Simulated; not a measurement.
# Pr4Co4Si2C2, PBE: a self-consistent calculation at fixed positions

Program: an electronic-structure code (development build), plane waves with its own PAW datasets. The cell is strained, with displaced atoms. It was generated, and needn't be a real material.

## Input

Lengths are in Å, energies in eV and positions fractional. Keys for the starting density, mixing and convergence are left out.

```yaml
crystal:
  lattice:
    - [2.018093, 3.117408, 4.563393]
    - [8.131991, 0.018306, -0.038982]
    - [2.061865, 3.036789, -4.528118]
  atoms:
    - { symbol: Pr, position: [0.302962, 0.282733, 0.675437] }
    - { symbol: Pr, position: [0.321602, 0.748026, 0.697679] }
    - { symbol: Pr, position: [0.71602, 0.240211, 0.317862] }
    - { symbol: Pr, position: [0.709992, 0.743916, 0.298819] }
    - { symbol: Co, position: [0.796163, 0.355119, 0.819744] }
    - { symbol: Co, position: [0.774972, 0.857774, 0.795439] }
    - { symbol: Co, position: [0.182308, 0.134496, 0.197171] }
    - { symbol: Co, position: [0.20465, 0.648442, 0.189427] }
    - { symbol: Si, position: [0.993815, 0.010639, 0.001156] }
    - { symbol: Si, position: [0.997205, 0.507384, 0.987774] }
    - { symbol: C, position: [0.491612, 0.018039, 0.470541] }
    - { symbol: C, position: [0.508193, 0.506149, 0.481013] }
kpoints:
  mp_grid: { grid: [4, 3, 4], shift: [0.5, 0.0, 0.0] }
magnetization:
  spin_polarized: false
scf:
  occupations: { method: fermi_dirac }
  lower_state_search: "off"
hamiltonian:
  pseudopotentials: { kind: paw }
  xc: pbe
basis:
  ecutwfc: 420
```

## Result

- Free energy: -50018.8928 eV per cell, -4168.2411 eV per atom (its zero depends on the PAW datasets)
- Energy extrapolated to zero smearing: -50017.9566 eV per cell
- Valence electrons: 136
- k-points at the start of the run: 24
- Spin: not polarised

Electrons near each atom are the smooth valence density's integral over a sphere (radii in Å: Pr 1.40, Co 1.39, Si 1.40, C 1.06). The spheres may overlap, only waves up to 11 Å⁻¹ are summed, and the values aren't ionic charges.

| Atom | Electrons |
|---|---|
| Pr 1 | 10.40 |
| Pr 2 | 10.38 |
| Pr 3 | 10.42 |
| Pr 4 | 10.40 |
| Co 5 | 17.11 |
| Co 6 | 17.03 |
| Co 7 | 17.28 |
| Co 8 | 17.13 |
| Si 9 | 3.55 |
| Si 10 | 3.44 |
| C 11 | 3.79 |
| C 12 | 3.78 |

Long-wave Fourier components of the smooth valence density, as its integral over the cell times exp(-iG·r), in electrons:

| h k l | d, Å | Re | Im |
|---|---|---|---|
| 0 1 0 | 6.767 | -0.82 | 0.63 |
| 1 1 0 | 5.448 | 2.14 | -2.28 |
| 0 1 1 | 5.438 | -0.78 | -1.50 |
| 1 0 0 | 5.133 | 4.34 | 2.27 |
| 0 0 1 | 5.049 | 6.01 | -1.22 |
| 1 0 -1 | 4.545 | 43.5 | 5.65 |
| 1 -1 -1 | 3.805 | 0.38 | 0.75 |
| 1 1 -1 | 3.742 | 3.92 | 0.39 |
| 0 2 1 | 3.725 | -50.4 | -0.90 |
| 1 2 0 | 3.698 | -44.4 | -5.63 |
| 1 1 1 | 3.665 | 0.00 | -5.84 |
| 1 -1 0 | 3.412 | -0.03 | 4.57 |
| 1 2 1 | 3.398 | -39.7 | 0.99 |
| 0 2 0 | 3.383 | -29.0 | -0.07 |

This state isn't known to be the ground state.
